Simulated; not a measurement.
# I4Tl2Ag2, r2SCAN with spin-orbit coupling: a self-consistent calculation at fixed positions

Program: an electronic-structure code (development build), plane waves with its own PAW datasets. The cell is strained, with displaced atoms. It was generated, and needn't be a real material.

## Input

Lengths are in Å, energies in eV and positions fractional. Keys for the starting density, mixing and convergence are left out.

```yaml
crystal:
  lattice:
    - [-4.451266, 4.267627, 3.904659]
    - [4.31985, -4.399363, 3.905008]
    - [4.10318, 4.051277, -4.04809]
  atoms:
    - { symbol: I, position: [0.662588, 0.186383, 0.860819] }
    - { symbol: I, position: [0.174666, 0.303166, 0.516954] }
    - { symbol: I, position: [0.340601, 0.799921, 0.162566] }
    - { symbol: I, position: [0.843495, 0.665638, 0.48444] }
    - { symbol: Tl, position: [0.253604, 0.315394, 0.042144] }
    - { symbol: Tl, position: [0.701519, 0.723924, 0.937898] }
    - { symbol: Ag, position: [0.191583, 0.757663, 0.485569] }
    - { symbol: Ag, position: [0.772386, 0.226119, 0.510748] }
kpoints:
  mp_grid: { grid: [3, 3, 3], shift: [0.0, 0.5, 0.0] }
magnetization:
  noncollinear: true
  spin_orbit: true
scf:
  occupations: { method: cold, width: 0.2121 }
hamiltonian:
  pseudopotentials: { kind: paw_fr }
  xc: r2scan
basis:
  ecutwfc: 500
```

## Result

- Free energy: -68110.7810 eV per cell, -8513.8476 eV per atom (its zero depends on the PAW datasets)
- Energy extrapolated to zero smearing: -68110.7810 eV per cell
- Valence electrons: 132
- k-points at the start of the run: 14
- Spin: spinor wavefunctions, with every site's spin moment under 0.01 μB

Electrons near each atom are the smooth valence density's integral over a sphere (radii in Å: I 1.40, Tl 1.40, Ag 1.40). The spheres may overlap, only waves up to 11 Å⁻¹ are summed, and the values aren't ionic charges.

| Atom | Electrons |
|---|---|
| I 1 | 15.11 |
| I 2 | 15.12 |
| I 3 | 15.14 |
| I 4 | 15.26 |
| Tl 5 | 11.17 |
| Tl 6 | 11.14 |
| Ag 7 | 18.20 |
| Ag 8 | 17.99 |

Long-wave Fourier components of the smooth valence density, as its integral over the cell times exp(-iG·r), in electrons:

| h k l | d, Å | Re | Im |
|---|---|---|---|
| 1 -1 0 | 6.165 | -23.4 | 2.53 |
| 1 0 -1 | 5.821 | -8.57 | 1.27 |
| 0 1 -1 | 5.788 | -11.8 | -1.35 |
| 0 0 1 | 5.668 | -25.3 | -0.23 |
| 0 1 0 | 5.616 | -4.50 | 0.10 |
| 1 0 0 | 5.583 | 4.25 | -0.19 |
| 1 -1 -1 | 4.199 | 14.2 | 6.24 |
| 1 -1 1 | 4.147 | 17.5 | 11.6 |
| 1 1 -1 | 3.901 | 2.25 | -0.02 |
| 2 -1 -1 | 3.497 | -8.39 | 8.48 |
| 1 -2 1 | 3.475 | 50.0 | -8.55 |
| 1 -2 0 | 3.451 | -42.9 | 3.38 |
| 2 -1 0 | 3.428 | 21.3 | -8.76 |
| 1 0 -2 | 3.348 | 45.9 | 2.57 |

This state isn't known to be the ground state.
